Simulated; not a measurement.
# S8La4Cd2, r2SCAN: a self-consistent calculation at fixed positions

Program: an electronic-structure code (development build), plane waves with its own PAW datasets. The cell is a known structure type with other elements put in, at an estimated volume, with no exact symmetry. It was generated, and needn't be a real material.

## Input

Lengths are in Å, energies in eV and positions fractional. Keys for the starting density, mixing and convergence are left out.

```yaml
crystal:
  lattice:
    - [0.19197611, 5.75959033, 5.92752219]
    - [6.23751309, 0.14341672, 5.97608258]
    - [6.07576075, 5.64639738, 0.30516906]
  atoms:
    - { symbol: S, position: [0.365281, 0.382111, 0.378716] }
    - { symbol: S, position: [0.369671, 0.884992, 0.876918] }
    - { symbol: S, position: [0.368494, 0.379636, 0.884098] }
    - { symbol: S, position: [0.857085, 0.388276, 0.869065] }
    - { symbol: S, position: [0.859937, 0.396326, 0.380757] }
    - { symbol: S, position: [0.860733, 0.880096, 0.866294] }
    - { symbol: S, position: [0.407529, 0.877126, 0.354207] }
    - { symbol: S, position: [0.86616, 0.867644, 0.392194] }
    - { symbol: La, position: [0.627927, 0.603397, 0.664221] }
    - { symbol: La, position: [0.1044, 0.626794, 0.625713] }
    - { symbol: La, position: [0.639967, 0.610298, 0.136571] }
    - { symbol: La, position: [0.609172, 0.138535, 0.620854] }
    - { symbol: Cd, position: [0.010689, 0.995388, 0.006952] }
    - { symbol: Cd, position: [0.246874, 0.248471, 0.261195] }
kpoints:
  mp_grid: { grid: [3, 3, 3], shift: [0.0, 0.5, 0.5] }
magnetization:
  spin_polarized: false
scf:
  occupations: { method: fermi_dirac, width: 0.0884 }
  lower_state_search: "off"
hamiltonian:
  pseudopotentials: { kind: paw }
  xc: r2scan
basis:
  ecutwfc: 500
```

## Result

- Free energy: -48866.5476 eV per cell, -3490.4677 eV per atom (its zero depends on the PAW datasets)
- Energy extrapolated to zero smearing: -48866.5475 eV per cell
- Valence electrons: 132
- k-points at the start of the run: 14
- Spin: not polarised

Electrons near each atom are the smooth valence density's integral over a sphere (radii in Å: S 1.32, La 1.40, Cd 1.40). The spheres may overlap, only waves up to 11 Å⁻¹ are summed, and the values aren't ionic charges.

| Atom | Electrons |
|---|---|
| S 1 | 5.41 |
| S 2 | 5.42 |
| S 3 | 5.41 |
| S 4 | 5.54 |
| S 5 | 5.44 |
| S 6 | 5.36 |
| S 7 | 5.32 |
| S 8 | 5.45 |
| La 9 | 8.27 |
| La 10 | 8.16 |
| La 11 | 8.20 |
| La 12 | 8.16 |
| Cd 13 | 18.65 |
| Cd 14 | 18.68 |

Long-wave Fourier components of the smooth valence density, as the integral over the cell of the density times exp(-iG·r), in electrons:

| h k l | d, Å | Re | Im |
|---|---|---|---|
| 1 1 1 | 6.967 | 8.31 | 3.69 |
| 0 1 0 | 6.732 | 3.72 | -6.41 |
| 1 0 0 | 6.682 | 5.60 | -4.91 |
| 0 0 1 | 6.499 | 5.70 | -5.91 |
| 0 1 1 | 6.052 | 0.40 | 0.81 |
| 1 1 0 | 5.787 | -2.40 | -1.13 |
| 1 0 1 | 5.627 | -2.08 | -1.00 |
| 1 2 1 | 4.313 | 31.8 | -1.44 |
| 1 1 2 | 4.128 | 31.7 | 0.76 |
| 2 1 1 | 4.128 | 31.3 | -4.81 |
| 1 -1 0 | 4.115 | 31.7 | -5.56 |
| 1 0 -1 | 4.064 | 31.0 | -0.16 |
| 0 1 -1 | 3.947 | 30.7 | 3.53 |
| 1 2 2 | 3.691 | 19.8 | -25.9 |

This state isn't known to be the ground state.
